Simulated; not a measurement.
# Si2Ba, a composed functional: a self-consistent calculation at fixed positions

Program: an electronic-structure code (development build), plane waves with its own PAW datasets. The cell matches entry 1529990 of the Crystallography Open Database, at 1.019 times its volume per atom.

## Input

Lengths are in Å, energies in eV and positions fractional. Keys for the starting density, mixing and convergence are left out.

```yaml
crystal:
  lattice:
    - [4.41737823, 0.0, 0.0]
    - [-2.20868911, 3.82556023, 0.0]
    - [0.0, 0.0, 4.86012229]
  atoms:
    - { symbol: Si, position: [0.3333, 0.6667, 0.5] }
    - { symbol: Si, position: [0.6666, 0.3333, 0.5] }
    - { symbol: Ba, position: [0.0, 0.0, 0.0] }
kpoints:
  mp_grid: { grid: [5, 5, 4], shift: [0.0, 0.0, 0.0] }
magnetization:
  spin_polarized: false
scf:
  occupations: { method: fermi_dirac }
  lower_state_search: "off"
hamiltonian:
  pseudopotentials: { kind: paw }
  xc: { exchange: b88, correlation: lyp }
basis:
  ecutwfc: 420
```

## Result

- Free energy: -7248.0307 eV per cell, -2416.0102 eV per atom (its zero depends on the PAW datasets)
- Energy extrapolated to zero smearing: -7248.0063 eV per cell
- Valence electrons: 18
- k-points at the start of the run: 27
- Spin: not polarised

Electrons near each atom are the smooth valence density's integral over a sphere (radii in Å: Si 1.40, Ba 1.40). The spheres may overlap, only waves up to 11 Å⁻¹ are summed, and the values aren't ionic charges.

| Atom | Electrons |
|---|---|
| Si 1 | 3.21 |
| Si 2 | 3.21 |
| Ba 3 | 7.40 |

Long-wave Fourier components of the smooth valence density, as its integral over the cell times exp(-iG·r), in electrons:

| h k l | d, Å | Re | Im |
|---|---|---|---|
| 0 0 1 | 4.860 | 1.33 | 0.00 |
| 1 0 0 | 3.826 | 3.02 | 0.00 |
| 1 -1 0 | 3.826 | 3.02 | 0.00 |
| 0 1 0 | 3.826 | 3.02 | 0.00 |
| 1 0 1 | 3.006 | 4.54 | 0.00 |
| 1 0 -1 | 3.006 | 4.54 | 0.00 |
| 1 -1 1 | 3.006 | 4.54 | 0.00 |
| 1 -1 -1 | 3.006 | 4.54 | 0.00 |
| 0 1 1 | 3.006 | 4.54 | 0.00 |
| 0 1 -1 | 3.006 | 4.54 | 0.00 |
| 0 0 2 | 2.430 | 2.72 | 0.00 |
| 2 -1 0 | 2.209 | 1.98 | 0.00 |
| 1 1 0 | 2.209 | 1.98 | 0.00 |
| 1 -2 0 | 2.209 | 1.98 | 0.00 |

This state isn't known to be the ground state.
